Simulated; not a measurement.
# Tl6S2W2, r2SCAN: a self-consistent calculation at fixed positions

Program: an electronic-structure code (development build), plane waves with its own PAW datasets. The cell is a known structure type with other elements put in, at an estimated volume. It was generated, and needn't be a real material.

## Input

Lengths are in Å, energies in eV and positions fractional. Keys for the starting density, mixing and convergence are left out.

```yaml
crystal:
  lattice:
    - [3.447454, 5.971164, 0.0]
    - [-3.447454, 5.971164, 0.0]
    - [0.0, 0.0, 6.135823]
  atoms:
    - { symbol: Tl, position: [0.16078, 0.16078, 0.25] }
    - { symbol: Tl, position: [0.83922, 0.32156, 0.75] }
    - { symbol: Tl, position: [0.67844, 0.16078, 0.25] }
    - { symbol: Tl, position: [0.83922, 0.83922, 0.75] }
    - { symbol: Tl, position: [0.16078, 0.67844, 0.25] }
    - { symbol: Tl, position: [0.32156, 0.83922, 0.75] }
    - { symbol: S, position: [0.66667, 0.66666, 0.25] }
    - { symbol: S, position: [0.33333, 0.33334, 0.75] }
    - { symbol: W, position: [0.0, 0.0, 0.0] }
    - { symbol: W, position: [0.0, 0.0, 0.5] }
kpoints:
  mp_grid: { grid: [3, 3, 3], shift: [0.0, 0.0, 0.5] }
magnetization:
  spin_polarized: false
scf:
  occupations: { method: fermi_dirac }
  lower_state_search: "off"
hamiltonian:
  pseudopotentials: { kind: paw }
  xc: r2scan
basis:
  ecutwfc: 500
```

## Result

- Free energy: -91340.4731 eV per cell, -9134.0473 eV per atom (its zero depends on the PAW datasets)
- Energy extrapolated to zero smearing: -91340.3513 eV per cell
- Valence electrons: 118
- k-points at the start of the run: 6
- Spin: not polarised

Electrons near each atom are the smooth valence density's integral over a sphere (radii in Å: Tl 1.40, S 1.32, W 1.40). The spheres may overlap, only waves up to 11 Å⁻¹ are summed, and the values aren't ionic charges.

| Atom | Electrons |
|---|---|
| Tl 1 | 11.53 |
| Tl 2 | 11.53 |
| Tl 3 | 11.53 |
| Tl 4 | 11.53 |
| Tl 5 | 11.53 |
| Tl 6 | 11.53 |
| S 7 | 5.02 |
| S 8 | 5.02 |
| W 9 | 13.30 |
| W 10 | 13.30 |

Long-wave Fourier components of the smooth valence density, as its integral over the cell times exp(-iG·r), in electrons:

| h k l | d, Å | Re | Im |
|---|---|---|---|
| 0 1 0 | 5.971 | 32.1 | 0.00 |
| 1 0 0 | 5.971 | 32.1 | 0.00 |
| 1 1 0 | 5.971 | 32.1 | 0.00 |
| 0 1 1 | 4.279 | -7.42 | 0.00 |
| 0 1 -1 | 4.279 | 7.42 | 0.00 |
| 1 0 1 | 4.279 | -7.42 | 0.00 |
| 1 0 -1 | 4.279 | 7.42 | 0.00 |
| 1 1 1 | 4.279 | 7.42 | 0.00 |
| 1 1 -1 | 4.279 | -7.42 | 0.00 |
| 1 -1 0 | 3.447 | 8.22 | 0.00 |
| 1 2 0 | 3.447 | 8.22 | 0.00 |
| 2 1 0 | 3.447 | 8.22 | 0.00 |
| 0 0 2 | 3.068 | -32.3 | 0.00 |
| 0 2 0 | 2.986 | -8.20 | 0.00 |

This state isn't known to be the ground state.
